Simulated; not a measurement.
# Ag2As4Ce2, PBE +U: a self-consistent calculation at fixed positions

Program: an electronic-structure code (development build), plane waves with its own PAW datasets. The cell matches entry 1525868 of the Crystallography Open Database, at 1.042 times its volume per atom.

## Input

Lengths are in Å, energies in eV and positions fractional. Keys for the starting density, mixing and convergence are left out.

```yaml
crystal:
  lattice:
    - [4.13345679, 0.0, 0.0]
    - [0.0, 4.13345679, 0.0]
    - [0.0, 0.0, 10.67013093]
  atoms:
    - { symbol: Ag, position: [0.75, 0.25, 0.0] }
    - { symbol: Ag, position: [0.25, 0.75, 0.0] }
    - { symbol: As, position: [0.25, 0.25, 0.1747] }
    - { symbol: As, position: [0.75, 0.75, 0.8253] }
    - { symbol: Ce, position: [0.25, 0.25, 0.7293], spin: 1.0 }
    - { symbol: Ce, position: [0.75, 0.75, 0.2707], spin: -1.0 }
    - { symbol: As, position: [0.75, 0.25, 0.5] }
    - { symbol: As, position: [0.25, 0.75, 0.5] }
kpoints:
  mp_grid: { grid: [4, 4, 2], shift: [0.0, 0.0, 0.0] }
magnetization:
  spin_polarized: true
scf:
  occupations: { method: fermi_dirac, width: 0.1451 }
hamiltonian:
  pseudopotentials: { kind: paw }
  xc: pbe
  hubbard:
    projectors: all-electron-ortho-atomic
    sites: [{ species: Ce, l: f, u: 6.13, j: 0.57 }]
basis:
  ecutwfc: 420
```

## Result

- Free energy: -47761.6625 eV per cell, -5970.2078 eV per atom (its zero depends on the PAW datasets)
- Energy extrapolated to zero smearing: -47761.6018 eV per cell
- Valence electrons: 122
- k-points at the start of the run: 20 (the crystal's symmetry wasn't imposed)
- Spin: collinear
- Total spin moment of the cell: about 0.0 μB

Electrons near each atom are the smooth valence density's integral over a sphere (radii in Å: Ag 1.40, As 1.40, Ce 1.40). The spheres may overlap, only waves up to 11 Å⁻¹ are summed, and the values aren't ionic charges. The spin moments are the program's own, from other spheres that don't overlap.

| Atom | Electrons | Spin moment, μB |
|---|---|---|
| Ag 1 | 18.09 | 0.00 |
| Ag 2 | 18.09 | 0.00 |
| As 3 | 14.10 | 0.01 |
| As 4 | 14.10 | -0.01 |
| Ce 5 | 9.31 | 0.99 |
| Ce 6 | 9.31 | -0.99 |
| As 7 | 13.87 | 0.00 |
| As 8 | 13.87 | 0.00 |

Long-wave Fourier components of the smooth valence density, as the integral over the cell of the density times exp(-iG·r), in electrons:

| h k l | d, Å | Re | Im |
|---|---|---|---|
| 0 0 1 | 10.670 | 18.1 | 0.00 |
| 0 0 2 | 5.335 | 27.2 | 0.00 |
| 0 1 1 | 3.854 | -7.93 | 0.00 |
| 0 1 -1 | 3.854 | 7.93 | 0.00 |
| 1 0 1 | 3.854 | -7.93 | 0.00 |
| 1 0 -1 | 3.854 | 7.93 | 0.00 |
| 0 0 3 | 3.557 | -11.6 | 0.00 |
| 0 1 2 | 3.268 | -19.9 | 0.00 |
| 0 1 -2 | 3.268 | 19.9 | 0.00 |
| 1 0 2 | 3.268 | -19.9 | 0.00 |
| 1 0 -2 | 3.268 | 19.9 | 0.00 |
| 1 1 0 | 2.923 | 16.1 | 0.00 |
| 1 -1 0 | 2.923 | -16.1 | 0.00 |
| 1 1 1 | 2.819 | -2.88 | 0.00 |

This state isn't known to be the ground state. An open f shell has many self-consistent states, and a run often ends in a higher one.
